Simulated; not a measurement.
# Hg2I2, a composed functional: a self-consistent calculation at fixed positions

Program: an electronic-structure code (development build), plane waves with its own PAW datasets. The cell is strained, with displaced atoms. It was generated, and needn't be a real material.

## Input

Lengths are in Å, energies in eV and positions fractional. Keys for the starting density, mixing and convergence are left out.

```yaml
crystal:
  lattice:
    - [-0.004161, 5.11028, -0.056098]
    - [4.990765, -0.004161, -0.054715]
    - [2.557859, 2.619248, -6.054246]
  atoms:
    - { symbol: Hg, position: [0.127136, 0.11903, 0.790327] }
    - { symbol: Hg, position: [0.908459, 0.929104, 0.197909] }
    - { symbol: I, position: [0.309818, 0.348941, 0.296028] }
    - { symbol: I, position: [0.664724, 0.613921, 0.713907] }
kpoints:
  mp_grid: { grid: [2, 2, 2], shift: [0, 0, 0] }
magnetization:
  spin_polarized: false
scf:
  occupations: { method: fermi_dirac }
hamiltonian:
  pseudopotentials: { kind: paw }
  xc: { exchange: pbe, correlation: pbe, exx: { coeff: 0.376 } }
basis:
  ecutwfc: 420
```

## Result

The hybrid ran on the mesh above. Its free energy and density were then corrected to a 4×4×3 mesh, by adding the change that a PBE run showed between the two meshes.

- Free energy: -42665.9603 eV per cell, -10666.4901 eV per atom (its zero depends on the PAW datasets)
- Valence electrons: 74
- k-points at the start of the run: 8
- Spin: not polarised

Electrons near each atom are the smooth valence density's integral over a sphere (radii in Å: Hg 1.40, I 1.40). The spheres may overlap, only waves up to 11 Å⁻¹ are summed, and the values aren't ionic charges.

| Atom | Electrons |
|---|---|
| Hg 1 | 18.52 |
| Hg 2 | 18.51 |
| I 3 | 15.05 |
| I 4 | 15.06 |

Long-wave Fourier components of the smooth valence density, as its integral over the cell times exp(-iG·r), in electrons:

| h k l | d, Å | Re | Im |
|---|---|---|---|
| 0 0 1 | 5.997 | 2.53 | 0.62 |
| 1 0 1 | 4.738 | 6.42 | -3.01 |
| 1 0 0 | 4.664 | 13.0 | -3.71 |
| 0 1 1 | 4.643 | 10.3 | -4.09 |
| 0 1 0 | 4.572 | 8.42 | -6.06 |
| 1 -1 0 | 3.574 | 50.3 | 0.29 |
| 1 1 1 | 3.566 | 50.1 | -2.55 |
| 1 0 2 | 3.183 | 9.99 | 0.60 |
| 0 1 2 | 3.154 | 10.3 | 1.85 |
| 1 0 -1 | 3.115 | 10.7 | 3.74 |
| 1 1 2 | 3.108 | 4.52 | -1.83 |
| 0 1 -1 | 3.087 | 10.8 | 4.14 |
| 1 -1 -1 | 3.070 | -5.40 | 0.07 |
| 1 -1 1 | 3.070 | 10.0 | 0.70 |

This state isn't known to be the ground state.
